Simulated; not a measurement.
# Cu4S4, PBEsol with spin-orbit coupling: a self-consistent calculation at fixed positions

Program: an electronic-structure code (development build), plane waves with its own PAW datasets. The cell is a known structure type with other elements put in, at an estimated volume. It was generated, and needn't be a real material.

## Input

Lengths are in Å, energies in eV and positions fractional. Keys for the starting density, mixing and convergence are left out.

```yaml
crystal:
  lattice:
    - [1.88658439, 3.26765925, 0.0]
    - [-1.88658439, 3.26765925, 0.0]
    - [0.0, 0.0, 12.32660772]
  atoms:
    - { symbol: Cu, position: [0.0, 0.0, 0.0], spin: 1, spin_axis: [0.0, 0.0, 1.0] }
    - { symbol: Cu, position: [0.0, 0.0, 0.5], spin: 1, spin_axis: [0.0, 0.0, 1.0] }
    - { symbol: Cu, position: [0.33333, 0.33334, 0.25], spin: 1, spin_axis: [0.0, 0.0, 1.0] }
    - { symbol: Cu, position: [0.66666, 0.66667, 0.75], spin: 1, spin_axis: [0.0, 0.0, 1.0] }
    - { symbol: S, position: [0.0, 0.0, 0.1875] }
    - { symbol: S, position: [0.0, 0.0, 0.6875] }
    - { symbol: S, position: [0.33333, 0.33334, 0.4375] }
    - { symbol: S, position: [0.66666, 0.66667, 0.9375] }
kpoints:
  mp_grid: { grid: [6, 6, 2], shift: [0.0, 0.0, 0.0] }
magnetization:
  noncollinear: true
  spin_orbit: true
scf:
  occupations: { method: fermi_dirac }
hamiltonian:
  pseudopotentials: { kind: paw_fr }
  xc: pbesol
basis:
  ecutwfc: 420
```

## Result

- Free energy: -29897.3726 eV per cell, -3737.1716 eV per atom (its zero depends on the PAW datasets)
- Energy extrapolated to zero smearing: -29897.2504 eV per cell
- Valence electrons: 100
- k-points at the start of the run: 14
- Spin: spinor wavefunctions, with every site's spin moment under 0.01 μB

Electrons near each atom are the smooth valence density's integral over a sphere (radii in Å: Cu 1.40, S 1.32). The spheres may overlap, only waves up to 11 Å⁻¹ are summed, and the values aren't ionic charges.

| Atom | Electrons |
|---|---|
| Cu 1 | 18.69 |
| Cu 2 | 18.69 |
| Cu 3 | 18.69 |
| Cu 4 | 18.69 |
| S 5 | 5.31 |
| S 6 | 5.31 |
| S 7 | 5.31 |
| S 8 | 5.31 |

Long-wave Fourier components of the smooth valence density, as its integral over the cell times exp(-iG·r), in electrons:

| h k l | d, Å | Re | Im |
|---|---|---|---|
| 1 0 0 | 3.268 | 18.0 | 0.00 |
| 0 1 0 | 3.268 | 18.0 | 0.00 |
| 1 1 0 | 3.268 | 18.0 | 0.00 |
| 1 0 1 | 3.159 | -27.5 | 4.47 |
| 1 0 -1 | 3.159 | 27.5 | 4.47 |
| 0 1 1 | 3.159 | -27.5 | 4.47 |
| 0 1 -1 | 3.159 | 27.5 | 4.47 |
| 1 1 1 | 3.159 | 27.5 | -4.47 |
| 1 1 -1 | 3.159 | -27.5 | -4.47 |
| 0 0 4 | 3.082 | 58.6 | 10.7 |
| 0 1 2 | 2.887 | 37.6 | -5.07 |
| 0 1 -2 | 2.887 | 37.6 | 5.07 |
| 1 0 2 | 2.887 | 37.6 | -5.07 |
| 1 0 -2 | 2.887 | 37.6 | 5.07 |

This state isn't known to be the ground state.
